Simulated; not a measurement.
# O2H2Ca, r2SCAN: a self-consistent calculation at fixed positions

Program: an electronic-structure code (development build), plane waves with its own PAW datasets. The cell is strained, with displaced atoms. It was generated, and needn't be a real material.

## Input

Lengths are in Å, energies in eV and positions fractional. Keys for the starting density, mixing and convergence are left out.

```yaml
crystal:
  lattice:
    - [3.395654, 0.011208, 0.049205]
    - [-1.68812, 3.162508, -0.030489]
    - [0.067329, -0.009301, 4.751005]
  atoms:
    - { symbol: O, position: [0.300398, 0.66399, 0.752256] }
    - { symbol: O, position: [0.683551, 0.357552, 0.248675] }
    - { symbol: H, position: [0.296096, 0.657618, 0.555361] }
    - { symbol: H, position: [0.722224, 0.351966, 0.426152] }
    - { symbol: Ca, position: [0.004579, 0.017705, 0.001481] }
kpoints:
  mp_grid: { grid: [6, 6, 4], shift: [0.5, 0.5, 0.5] }
magnetization:
  spin_polarized: false
scf:
  occupations: { method: cold, width: 0.0289 }
  lower_state_search: "off"
hamiltonian:
  pseudopotentials: { kind: paw }
  xc: r2scan
basis:
  ecutwfc: 500
```

## Result

- Free energy: -2995.1096 eV per cell, -599.0219 eV per atom (its zero depends on the PAW datasets)
- Energy extrapolated to zero smearing: -2995.1096 eV per cell
- Valence electrons: 24
- k-points at the start of the run: 72
- Spin: not polarised

Electrons near each atom are the smooth valence density's integral over a sphere (radii in Å: O 0.95, H 0.66, Ca 1.40). The spheres may overlap, only waves up to 11 Å⁻¹ are summed, and the values aren't ionic charges.

| Atom | Electrons |
|---|---|
| O 1 | 5.92 |
| O 2 | 6.00 |
| H 3 | 1.14 |
| H 4 | 1.40 |
| Ca 5 | 8.61 |

Long-wave Fourier components of the smooth valence density, as the integral over the cell of the density times exp(-iG·r), in electrons:

| h k l | d, Å | Re | Im |
|---|---|---|---|
| 0 0 1 | 4.750 | 6.36 | -0.14 |
| 0 1 0 | 3.168 | -0.19 | -0.28 |
| 1 0 0 | 3.000 | 2.12 | -0.29 |
| 1 -1 0 | 2.984 | -0.18 | -0.15 |
| 0 1 -1 | 2.640 | 12.7 | -1.04 |
| 0 1 1 | 2.631 | -1.76 | -0.10 |
| 1 0 1 | 2.564 | 13.1 | 0.18 |
| 1 -1 1 | 2.558 | -1.62 | -0.39 |
| 1 0 -1 | 2.510 | -2.83 | -0.48 |
| 1 -1 -1 | 2.497 | 12.0 | 1.17 |
| 0 0 2 | 2.375 | -2.67 | 0.02 |
| 0 1 -2 | 1.904 | 6.10 | -0.40 |
| 0 1 2 | 1.897 | 6.59 | -0.65 |
| 1 0 2 | 1.884 | 4.88 | -0.12 |

This state isn't known to be the ground state.
